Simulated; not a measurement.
# F, PBE: a self-consistent calculation at fixed positions

Program: an electronic-structure code (development build), plane waves with its own PAW datasets. The system is an isolated atom, molecule or cluster in a periodic box.

## Input

Lengths are in Å, energies in eV and positions fractional. Keys for the starting density, mixing and convergence are left out.

```yaml
crystal:
  lattice:
    - [11.107981, 0.0, 0.0]
    - [0.0, 10.279725, 0.0]
    - [0.0, 0.0, 10.142055]
  atoms:
    - { symbol: F, position: [0.841764, 0.916199, 0.19397] }
kpoints:
  mp_grid: { grid: [1, 1, 1], shift: [0.0, 0.0, 0.0] }
magnetization:
  spin_polarized: false
scf:
  occupations: { method: fermi_dirac }
  lower_state_search: "off"
hamiltonian:
  pseudopotentials: { kind: paw }
  xc: pbe
basis:
  ecutwfc: 420
```

## Result

- Free energy: -804.0300 eV per cell, -804.0300 eV per atom (its zero depends on the PAW datasets)
- Energy extrapolated to zero smearing: -803.8948 eV per cell
- Valence electrons: 7
- k-points at the start of the run: 1
- Spin: not polarised

Electrons near each atom are the smooth valence density's integral over a sphere (radii in Å: F 0.96). The spheres may overlap, only waves up to 11 Å⁻¹ are summed, and the values aren't ionic charges.

| Atom | Electrons |
|---|---|
| F 1 | 6.24 |

Long-wave Fourier components of the smooth valence density, as its integral over the cell times exp(-iG·r), in electrons:

| h k l | d, Å | Re | Im |
|---|---|---|---|
| 1 0 0 | 11.108 | 3.73 | 5.74 |
| 0 1 0 | 10.280 | 5.89 | 3.43 |
| 0 0 1 | 10.142 | 2.35 | -6.40 |
| 1 1 0 | 7.545 | 0.33 | 6.66 |
| 1 -1 0 | 7.545 | 5.95 | 3.01 |
| 1 0 1 | 7.490 | 6.50 | -1.48 |
| 1 0 -1 | 7.490 | -3.99 | 5.34 |
| 0 1 1 | 7.220 | 5.11 | -4.24 |
| 0 1 -1 | 7.220 | -1.15 | 6.54 |
| 1 1 1 | 6.053 | 6.20 | 1.93 |
| 1 1 -1 | 6.053 | -5.98 | 2.54 |
| 1 -1 1 | 6.053 | 4.75 | -4.43 |
| 1 -1 -1 | 6.053 | -0.75 | 6.45 |
| 2 0 0 | 5.554 | -2.60 | 5.85 |

This state isn't known to be the ground state.
